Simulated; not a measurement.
# Ge2Ag2BaScRh3Ga, a composed functional: a self-consistent calculation at fixed positions

Program: an electronic-structure code (development build), plane waves with its own PAW datasets. The cell is a stack of two films. It was generated, and needn't be a real material.

## Input

Lengths are in Å, energies in eV and positions fractional. Keys for the starting density, mixing and convergence are left out.

```yaml
crystal:
  lattice:
    - [4.64572, -0.022653, 0.019362]
    - [0.022653, -4.568426, 0.00108]
    - [0.045576, -0.002543, 10.751028]
  atoms:
    - { symbol: Ge, position: [0.851744, 0.041511, 0.47431] }
    - { symbol: Ge, position: [0.864684, 0.044517, 0.210493] }
    - { symbol: Ag, position: [0.364931, 0.050677, 0.070788] }
    - { symbol: Ag, position: [0.846568, 0.543576, 0.071015] }
    - { symbol: Ba, position: [0.358723, 0.559173, 0.341336] }
    - { symbol: Sc, position: [0.578273, 0.670695, 0.864379] }
    - { symbol: Rh, position: [0.53702, 0.18828, 0.660746] }
    - { symbol: Rh, position: [0.072074, 0.159295, 0.862699] }
    - { symbol: Rh, position: [0.062469, 0.682459, 0.657952] }
    - { symbol: Ga, position: [0.079371, 0.176404, 0.667335] }
kpoints:
  mp_grid: { grid: [4, 4, 2], shift: [0.5, 0.5, 0.5] }
magnetization:
  spin_polarized: false
scf:
  occupations: { method: fermi_dirac, width: 0.0531 }
  lower_state_search: "off"
hamiltonian:
  pseudopotentials: { kind: paw }
  xc: { exchange: { rpbe: 0.41, pbe: 0.59 }, correlation: lyp }
basis:
  ecutwfc: 420
```

## Result

- Free energy: -54857.6088 eV per cell, -5485.7609 eV per atom (its zero depends on the PAW datasets)
- Energy extrapolated to zero smearing: -54857.5836 eV per cell
- Valence electrons: 151
- k-points at the start of the run: 16
- Spin: not polarised

Electrons near each atom are the smooth valence density's integral over a sphere (radii in Å: Ge 1.40, Ag 1.40, Ba 1.40, Sc 1.40, Rh 1.40, Ga 1.40). The spheres may overlap, only waves up to 11 Å⁻¹ are summed, and the values aren't ionic charges.

| Atom | Electrons |
|---|---|
| Ge 1 | 12.89 |
| Ge 2 | 12.82 |
| Ag 3 | 18.06 |
| Ag 4 | 18.08 |
| Ba 5 | 7.34 |
| Sc 6 | 9.28 |
| Rh 7 | 16.35 |
| Rh 8 | 16.28 |
| Rh 9 | 16.23 |
| Ga 10 | 13.57 |

Long-wave Fourier components of the smooth valence density, as its integral over the cell times exp(-iG·r), in electrons:

| h k l | d, Å | Re | Im |
|---|---|---|---|
| 0 0 1 | 10.751 | 11.8 | 20.1 |
| 0 0 2 | 5.375 | -2.63 | -34.7 |
| 1 0 0 | 4.645 | 23.6 | 5.19 |
| 0 1 0 | 4.568 | 24.7 | -19.1 |
| 1 0 1 | 4.277 | 9.02 | 5.20 |
| 1 0 -1 | 4.251 | -19.8 | -7.68 |
| 0 1 1 | 4.205 | 4.36 | 0.69 |
| 0 1 -1 | 4.204 | -15.0 | 3.91 |
| 0 0 3 | 3.584 | 12.1 | -11.6 |
| 1 0 2 | 3.530 | -3.36 | 1.18 |
| 1 0 -2 | 3.500 | -5.59 | 11.6 |
| 0 1 2 | 3.482 | -6.51 | -0.74 |
| 0 1 -2 | 3.480 | 5.49 | 9.90 |
| 1 1 0 | 3.273 | -3.15 | -6.32 |

This state isn't known to be the ground state.
